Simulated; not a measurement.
# CeCu5, PBE +U: a self-consistent calculation at fixed positions

Program: an electronic-structure code (development build), plane waves with its own PAW datasets. The cell matches entry 1524545 of the Crystallography Open Database, at 0.979 times its volume per atom.

## Input

Lengths are in Å, energies in eV and positions fractional. Keys for the starting density, mixing and convergence are left out.

```yaml
crystal:
  lattice:
    - [5.0951447, 0.0, 0.0]
    - [-2.54757235, 4.41252837, 0.0]
    - [0.0, 0.0, 4.09518159]
  atoms:
    - { symbol: Ce, position: [0.0, 0.0, 0.0], spin: 1.0 }
    - { symbol: Cu, position: [0.3333, 0.6667, 0.0], spin: 1.0 }
    - { symbol: Cu, position: [0.6666, 0.3333, 0.0], spin: 1.0 }
    - { symbol: Cu, position: [0.5, 0.0, 0.5], spin: 1.0 }
    - { symbol: Cu, position: [0.5, 0.5, 0.5], spin: 1.0 }
    - { symbol: Cu, position: [0.0, 0.5, 0.5], spin: 1.0 }
kpoints:
  mp_grid: { grid: [4, 4, 5], shift: [0.0, 0.0, 0.0] }
magnetization:
  spin_polarized: true
scf:
  occupations: { method: fermi_dirac }
hamiltonian:
  pseudopotentials: { kind: paw }
  xc: pbe
  hubbard:
    projectors: all-electron-ortho-atomic
    sites:
      - { species: Ce, l: f, u_eff: 6.94 }
      - { species: Cu, l: d, u_eff: 3.41 }
basis:
  ecutwfc: 420
```

## Result

- Free energy: -39699.6296 eV per cell, -6616.6049 eV per atom (its zero depends on the PAW datasets)
- Energy extrapolated to zero smearing: -39699.5521 eV per cell
- Valence electrons: 107
- k-points at the start of the run: 42 (the crystal's symmetry wasn't imposed)
- Spin: collinear
- Total spin moment of the cell: about 1.2 μB

Electrons near each atom are the smooth valence density's integral over a sphere (radii in Å: Ce 1.40, Cu 1.40). The spheres may overlap, only waves up to 11 Å⁻¹ are summed, and the values aren't ionic charges. The spin moments are the program's own, from other spheres that don't overlap.

| Atom | Electrons | Spin moment, μB |
|---|---|---|
| Ce 1 | 9.38 | 1.01 |
| Cu 2 | 18.75 | 0.01 |
| Cu 3 | 18.75 | 0.01 |
| Cu 4 | 18.77 | 0.01 |
| Cu 5 | 18.77 | 0.01 |
| Cu 6 | 18.77 | 0.01 |

Long-wave Fourier components of the smooth valence density, as its integral over the cell times exp(-iG·r), in electrons:

| h k l | d, Å | Re | Im |
|---|---|---|---|
| 0 1 0 | 4.412 | -26.0 | 0.00 |
| 1 0 0 | 4.412 | -26.0 | -0.01 |
| 1 -1 0 | 4.412 | -26.0 | -0.01 |
| 0 0 1 | 4.095 | -9.39 | 0.00 |
| 0 1 1 | 3.002 | 4.59 | 0.00 |
| 0 1 -1 | 3.002 | 4.59 | 0.00 |
| 1 0 1 | 3.002 | 4.57 | 0.00 |
| 1 0 -1 | 3.002 | 4.57 | 0.00 |
| 1 -1 1 | 3.002 | 4.57 | 0.00 |
| 1 -1 -1 | 3.002 | 4.57 | 0.00 |
| 1 1 0 | 2.548 | 16.7 | 0.01 |
| 1 -2 0 | 2.548 | 16.7 | 0.01 |
| 2 -1 0 | 2.548 | 16.7 | 0.02 |
| 0 2 0 | 2.206 | 26.7 | 0.00 |

This state isn't known to be the ground state. An open f shell has many self-consistent states, and a run often ends in a higher one.
